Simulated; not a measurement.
# Mn2VGa, r2SCAN: a self-consistent calculation at fixed positions

Program: an electronic-structure code (development build), plane waves with its own PAW datasets. The cell is strained, with displaced atoms. It was generated, and needn't be a real material.

## Input

Lengths are in Å, energies in eV and positions fractional. Keys for the starting density, mixing and convergence are left out.

```yaml
crystal:
  lattice:
    - [0.021614, 3.073214, 3.171614]
    - [3.015816, 0.058809, 3.134419]
    - [3.0141, 3.034304, 0.060524]
  atoms:
    - { symbol: Mn, position: [0.25726, 0.314644, 0.219453] }
    - { symbol: Mn, position: [0.774958, 0.732812, 0.752974] }
    - { symbol: V, position: [0.479887, 0.484768, 0.465168] }
    - { symbol: Ga, position: [0.991444, 0.91575, 0.987203] }
kpoints:
  mp_grid: { grid: [5, 5, 5], shift: [0.0, 0.0, 0.0] }
magnetization:
  spin_polarized: false
scf:
  occupations: { method: fermi_dirac, width: 0.0218 }
  lower_state_search: "off"
hamiltonian:
  pseudopotentials: { kind: paw }
  xc: r2scan
basis:
  ecutwfc: 500
```

## Result

- Free energy: -14512.8640 eV per cell, -3628.2160 eV per atom (its zero depends on the PAW datasets)
- Energy extrapolated to zero smearing: -14512.8592 eV per cell
- Valence electrons: 56
- k-points at the start of the run: 63
- Spin: not polarised

Electrons near each atom are the smooth valence density's integral over a sphere (radii in Å: Mn 1.40, V 1.40, Ga 1.40). The spheres may overlap, only waves up to 11 Å⁻¹ are summed, and the values aren't ionic charges.

| Atom | Electrons |
|---|---|
| Mn 1 | 14.84 |
| Mn 2 | 14.66 |
| V 3 | 12.27 |
| Ga 4 | 12.58 |

Long-wave Fourier components of the smooth valence density, as the integral over the cell of the density times exp(-iG·r), in electrons:

| h k l | d, Å | Re | Im |
|---|---|---|---|
| 1 1 1 | 3.574 | 1.59 | 1.75 |
| 1 0 0 | 3.540 | 1.97 | -0.80 |
| 0 1 0 | 3.485 | -6.44 | 4.95 |
| 0 0 1 | 3.483 | 3.24 | -1.01 |
| 1 1 0 | 3.122 | -4.18 | 12.3 |
| 1 0 1 | 3.023 | -3.78 | 4.39 |
| 0 1 1 | 3.004 | -5.22 | 9.17 |
| 2 1 1 | 2.207 | 26.7 | 3.96 |
| 1 2 1 | 2.173 | 22.3 | 5.31 |
| 1 0 -1 | 2.156 | 29.2 | -3.76 |
| 0 1 -1 | 2.138 | 27.0 | -1.06 |
| 1 1 2 | 2.138 | 25.9 | 7.41 |
| 1 -1 0 | 2.124 | 27.5 | -2.41 |
| 2 2 1 | 1.892 | -5.83 | 4.71 |

This state isn't known to be the ground state. Spin polarisation was switched off, and a magnetic state may lie much lower.
